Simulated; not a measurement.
# Ti2Cl2O2, HSE06: a self-consistent calculation at fixed positions

Program: an electronic-structure code (development build), plane waves with its own PAW datasets. The cell is a known structure type with other elements put in, at an estimated volume. It was generated, and needn't be a real material.

## Input

Lengths are in Å, energies in eV and positions fractional. Keys for the starting density, mixing and convergence are left out.

```yaml
crystal:
  lattice:
    - [3.822935, 0.0, 0.0]
    - [0.0, 3.337483, 0.0]
    - [0.0, 0.0, 7.999845]
  atoms:
    - { symbol: Ti, position: [0.0, 0.5, 0.1148], spin: 1.0 }
    - { symbol: Ti, position: [0.5, 0.0, 0.8852], spin: 1.0 }
    - { symbol: Cl, position: [0.0, 0.0, 0.3279] }
    - { symbol: Cl, position: [0.5, 0.5, 0.6721] }
    - { symbol: O, position: [0.0, 0.0, 0.9542] }
    - { symbol: O, position: [0.5, 0.5, 0.0458] }
kpoints:
  mp_grid: { grid: [5, 5, 3], shift: [0, 0, 0] }
magnetization:
  spin_polarized: true
scf:
  occupations: { method: fermi_dirac }
hamiltonian:
  pseudopotentials: { kind: paw }
  xc: hse06
basis:
  ecutwfc: 420
```

## Result

- Free energy: -8303.0768 eV per cell, -1383.8461 eV per atom (its zero depends on the PAW datasets)
- Energy extrapolated to zero smearing: -8303.0768 eV per cell
- Valence electrons: 50
- k-points at the start of the run: 18
- Spin: collinear
- Total spin moment of the cell: about 2.0 μB

Electrons near each atom are the smooth valence density's integral over a sphere (radii in Å: Ti 1.40, Cl 1.28, O 0.95). The spheres may overlap, only waves up to 11 Å⁻¹ are summed, and the values aren't ionic charges. The spin moments are the program's own, from other spheres that don't overlap.

| Atom | Electrons | Spin moment, μB |
|---|---|---|
| Ti 1 | 11.32 | 0.70 |
| Ti 2 | 11.32 | 0.70 |
| Cl 3 | 6.31 | 0.01 |
| Cl 4 | 6.31 | 0.01 |
| O 5 | 5.83 | 0.00 |
| O 6 | 5.83 | 0.00 |

Long-wave Fourier components of the smooth valence density, as its integral over the cell times exp(-iG·r), in electrons:

| h k l | d, Å | Re | Im |
|---|---|---|---|
| 0 0 1 | 8.000 | 21.4 | 0.00 |
| 0 0 2 | 4.000 | 5.54 | 0.00 |
| 1 0 1 | 3.449 | 0.00 | -15.2 |
| 1 0 -1 | 3.449 | 0.00 | 15.2 |
| 0 1 1 | 3.080 | 0.00 | 5.73 |
| 0 1 -1 | 3.080 | 0.00 | -5.73 |
| 1 0 2 | 2.764 | 0.00 | -3.73 |
| 1 0 -2 | 2.764 | 0.00 | 3.73 |
| 0 0 3 | 2.667 | 3.99 | 0.00 |
| 0 1 2 | 2.563 | 0.00 | 21.3 |
| 0 1 -2 | 2.563 | 0.00 | -21.3 |
| 1 1 0 | 2.514 | 0.66 | 0.00 |
| 1 -1 0 | 2.514 | 0.66 | 0.00 |
| 1 1 1 | 2.398 | -3.80 | 0.00 |

This state isn't known to be the ground state. A hybrid can settle in a wrong state on a partly filled d or f shell, so these values are doubtful.
